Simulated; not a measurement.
# Rh2C2Br6, a composed functional: a self-consistent calculation at fixed positions

Program: an electronic-structure code (development build), plane waves with its own PAW datasets. The cell is a known structure type with other elements put in, at an estimated volume. It was generated, and needn't be a real material.

## Input

Lengths are in Å, energies in eV and positions fractional. Keys for the starting density, mixing and convergence are left out.

```yaml
crystal:
  lattice:
    - [6.6818917, 0.0, 0.0]
    - [-3.34094535, 5.78669092, 0.0]
    - [0.0, -3.85778959, 7.18902462]
  atoms:
    - { symbol: Rh, position: [0.0, 0.0, 0.0] }
    - { symbol: Rh, position: [0.5, 0.0, 0.5] }
    - { symbol: C, position: [0.25, 0.5, 0.75] }
    - { symbol: C, position: [0.75, 0.5, 0.25] }
    - { symbol: Br, position: [0.5181, 0.5, 0.75] }
    - { symbol: Br, position: [0.25, 0.7681, 0.75] }
    - { symbol: Br, position: [0.9819, 0.2319, 0.75] }
    - { symbol: Br, position: [0.4819, 0.5, 0.25] }
    - { symbol: Br, position: [0.75, 0.2319, 0.25] }
    - { symbol: Br, position: [0.0181, 0.7681, 0.25] }
kpoints:
  mp_grid: { grid: [3, 4, 3], shift: [0.5, 0.5, 0.0] }
magnetization:
  spin_polarized: false
scf:
  occupations: { method: fermi_dirac }
  lower_state_search: "off"
hamiltonian:
  pseudopotentials: { kind: paw }
  xc: { exchange: { rpbe: 0.74, slater: 0.26 }, correlation: pbesol }
basis:
  ecutwfc: 420
```

## Result

- Free energy: -29794.6110 eV per cell, -2979.4611 eV per atom (its zero depends on the PAW datasets)
- Energy extrapolated to zero smearing: -29794.4424 eV per cell
- Valence electrons: 84
- k-points at the start of the run: 18
- Spin: not polarised

Electrons near each atom are the smooth valence density's integral over a sphere (radii in Å: Rh 1.40, C 1.06, Br 1.40). The spheres may overlap, only waves up to 11 Å⁻¹ are summed, and the values aren't ionic charges.

| Atom | Electrons |
|---|---|
| Rh 1 | 15.80 |
| Rh 2 | 15.80 |
| C 3 | 4.22 |
| C 4 | 4.22 |
| Br 5 | 6.31 |
| Br 6 | 6.31 |
| Br 7 | 6.31 |
| Br 8 | 6.31 |
| Br 9 | 6.31 |
| Br 10 | 6.31 |

Long-wave Fourier components of the smooth valence density, as its integral over the cell times exp(-iG·r), in electrons:

| h k l | d, Å | Re | Im |
|---|---|---|---|
| 1 0 -1 | 5.099 | 14.4 | 0.00 |
| 1 -1 1 | 5.099 | 14.4 | 0.00 |
| 0 1 0 | 5.099 | 14.4 | 0.00 |
| 0 1 -2 | 3.945 | 37.7 | 0.00 |
| 1 0 1 | 3.945 | 37.7 | 0.00 |
| 1 -1 -1 | 3.945 | 37.7 | 0.00 |
| 0 0 2 | 3.595 | -2.43 | 0.00 |
| 2 -1 0 | 3.341 | 20.4 | 0.00 |
| 1 -2 1 | 3.341 | 20.4 | 0.00 |
| 1 1 -1 | 3.341 | 20.4 | 0.00 |
| 1 1 0 | 3.030 | 12.5 | 0.00 |
| 1 1 -2 | 3.030 | -12.5 | 0.00 |
| 1 -2 2 | 3.030 | 12.5 | 0.00 |
| 2 -1 1 | 3.030 | -12.5 | 0.00 |

This state isn't known to be the ground state.
